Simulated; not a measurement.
# Hf2C2, HSE06 with spin-orbit coupling: a self-consistent calculation at fixed positions

Program: an electronic-structure code (development build), plane waves with its own PAW datasets. The cell is strained, with displaced atoms. It was generated, and needn't be a real material.

## Input

Lengths are in Å, energies in eV and positions fractional. Keys for the starting density, mixing and convergence are left out.

```yaml
crystal:
  lattice:
    - [-2.312028, -0.018567, 2.298543]
    - [2.157552, 0.066138, 2.144067]
    - [0.084705, 4.322019, 0.047571]
  atoms:
    - { symbol: Hf, position: [0.997837, 0.001003, 0.99264] }
    - { symbol: Hf, position: [0.504294, 0.502086, 0.502975] }
    - { symbol: C, position: [0.995027, 0.009481, 0.513284] }
    - { symbol: C, position: [0.505372, 0.49546, 0.990872] }
kpoints:
  mp_grid: { grid: [3, 4, 3], shift: [0, 0, 0] }
magnetization:
  noncollinear: true
  spin_orbit: true
scf:
  occupations: { method: fermi_dirac, width: 0.026 }
hamiltonian:
  pseudopotentials: { kind: paw_fr }
  xc: hse06
basis:
  ecutwfc: 420
```

## Result

The hybrid ran on the mesh above. Its free energy and density were then corrected to a 6×6×4 mesh, by adding the change that a PBE run showed between the two meshes.

- Free energy: -31951.8733 eV per cell, -7987.9683 eV per atom (its zero depends on the PAW datasets)
- Valence electrons: 60
- k-points at the start of the run: 19
- Spin: spinor wavefunctions, with every site's spin moment under 0.01 μB

Electrons near each atom are the smooth valence density's integral over a sphere (radii in Å: Hf 1.40, C 1.06). The spheres may overlap, only waves up to 11 Å⁻¹ are summed, and the values aren't ionic charges.

| Atom | Electrons |
|---|---|
| Hf 1 | 24.79 |
| Hf 2 | 24.77 |
| C 3 | 4.19 |
| C 4 | 4.18 |

Long-wave Fourier components of the smooth valence density, as its integral over the cell times exp(-iG·r), in electrons:

| h k l | d, Å | Re | Im |
|---|---|---|---|
| 0 0 1 | 4.319 | -0.01 | 1.84 |
| 1 0 0 | 3.260 | 0.01 | 0.93 |
| 0 1 0 | 3.039 | 0.00 | -0.11 |
| 1 0 -1 | 2.616 | 27.4 | -0.70 |
| 1 0 1 | 2.587 | 27.1 | 0.28 |
| 0 1 1 | 2.538 | 26.8 | 0.24 |
| 0 1 -1 | 2.437 | 26.0 | -0.69 |
| 1 -1 0 | 2.229 | 30.6 | 0.13 |
| 1 1 0 | 2.217 | 30.4 | -0.50 |
| 0 0 2 | 2.159 | 29.3 | 0.64 |
| 1 -1 -1 | 2.014 | 0.01 | -0.78 |
| 1 1 1 | 1.992 | 0.01 | 1.56 |
| 1 1 -1 | 1.954 | -0.01 | -0.35 |
| 1 -1 1 | 1.950 | -0.02 | 1.13 |

This state isn't known to be the ground state.
